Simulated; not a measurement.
# Pd4Pb2La3Lu, PBE: a self-consistent calculation at fixed positions

Program: an electronic-structure code (development build), plane waves with its own PAW datasets. The cell is a crystal's, with a point defect. It was generated, and needn't be a real material.

## Input

Lengths are in Å, energies in eV and positions fractional. Keys for the starting density, mixing and convergence are left out.

```yaml
crystal:
  lattice:
    - [8.049296, -0.022797, -0.008747]
    - [-0.022797, 8.049259, 0.035152]
    - [-0.004327, 0.017391, 3.977837]
  atoms:
    - { symbol: Pd, position: [0.383893, 0.867652, 0.000483] }
    - { symbol: Pd, position: [0.115781, 0.372055, 0.987407] }
    - { symbol: Pd, position: [0.630952, 0.122923, 0.047542] }
    - { symbol: Pd, position: [0.857652, 0.623073, 0.986258] }
    - { symbol: Pb, position: [0.011686, 0.98157, 0.981909] }
    - { symbol: Pb, position: [0.494384, 0.514769, 0.028382] }
    - { symbol: La, position: [0.18737, 0.674002, 0.471509] }
    - { symbol: La, position: [0.331494, 0.180279, 0.507432] }
    - { symbol: Lu, position: [0.820685, 0.336329, 0.500721] }
    - { symbol: La, position: [0.676198, 0.831202, 0.473871] }
kpoints:
  mp_grid: { grid: [3, 3, 5], shift: [0.0, 0.5, 0.0] }
magnetization:
  spin_polarized: false
scf:
  occupations: { method: fermi_dirac }
  lower_state_search: "off"
hamiltonian:
  pseudopotentials: { kind: paw }
  xc: pbe
basis:
  ecutwfc: 420
```

## Result

- Free energy: -85194.5993 eV per cell, -8519.4599 eV per atom (its zero depends on the PAW datasets)
- Energy extrapolated to zero smearing: -85194.4832 eV per cell
- Valence electrons: 158
- k-points at the start of the run: 23
- Spin: not polarised

Electrons near each atom are the smooth valence density's integral over a sphere (radii in Å: Pd 1.40, Pb 1.40, La 1.40, Lu 1.40). The spheres may overlap, only waves up to 11 Å⁻¹ are summed, and the values aren't ionic charges.

| Atom | Electrons |
|---|---|
| Pd 1 | 17.34 |
| Pd 2 | 17.25 |
| Pd 3 | 17.27 |
| Pd 4 | 17.28 |
| Pb 5 | 12.04 |
| Pb 6 | 12.08 |
| La 7 | 8.23 |
| La 8 | 8.19 |
| Lu 9 | 22.69 |
| La 10 | 8.26 |

Long-wave Fourier components of the smooth valence density, as its integral over the cell times exp(-iG·r), in electrons:

| h k l | d, Å | Re | Im |
|---|---|---|---|
| 1 0 0 | 8.049 | 3.95 | 14.4 |
| 0 1 0 | 8.049 | -8.20 | -9.07 |
| 1 -1 0 | 5.708 | -28.7 | 0.43 |
| 1 1 0 | 5.676 | -7.00 | -14.6 |
| 2 0 0 | 4.025 | -5.07 | 10.3 |
| 0 2 0 | 4.024 | -1.81 | 13.4 |
| 0 0 1 | 3.978 | 37.0 | -4.16 |
| 2 -1 0 | 3.608 | 20.2 | -15.7 |
| 1 -2 0 | 3.608 | -12.9 | -13.9 |
| 2 1 0 | 3.592 | -7.54 | -1.56 |
| 1 2 0 | 3.591 | 9.59 | 5.96 |
| 0 1 1 | 3.579 | 5.93 | 12.5 |
| 1 0 -1 | 3.569 | -8.18 | -18.0 |
| 1 0 1 | 3.563 | -2.78 | -4.59 |

This state isn't known to be the ground state.
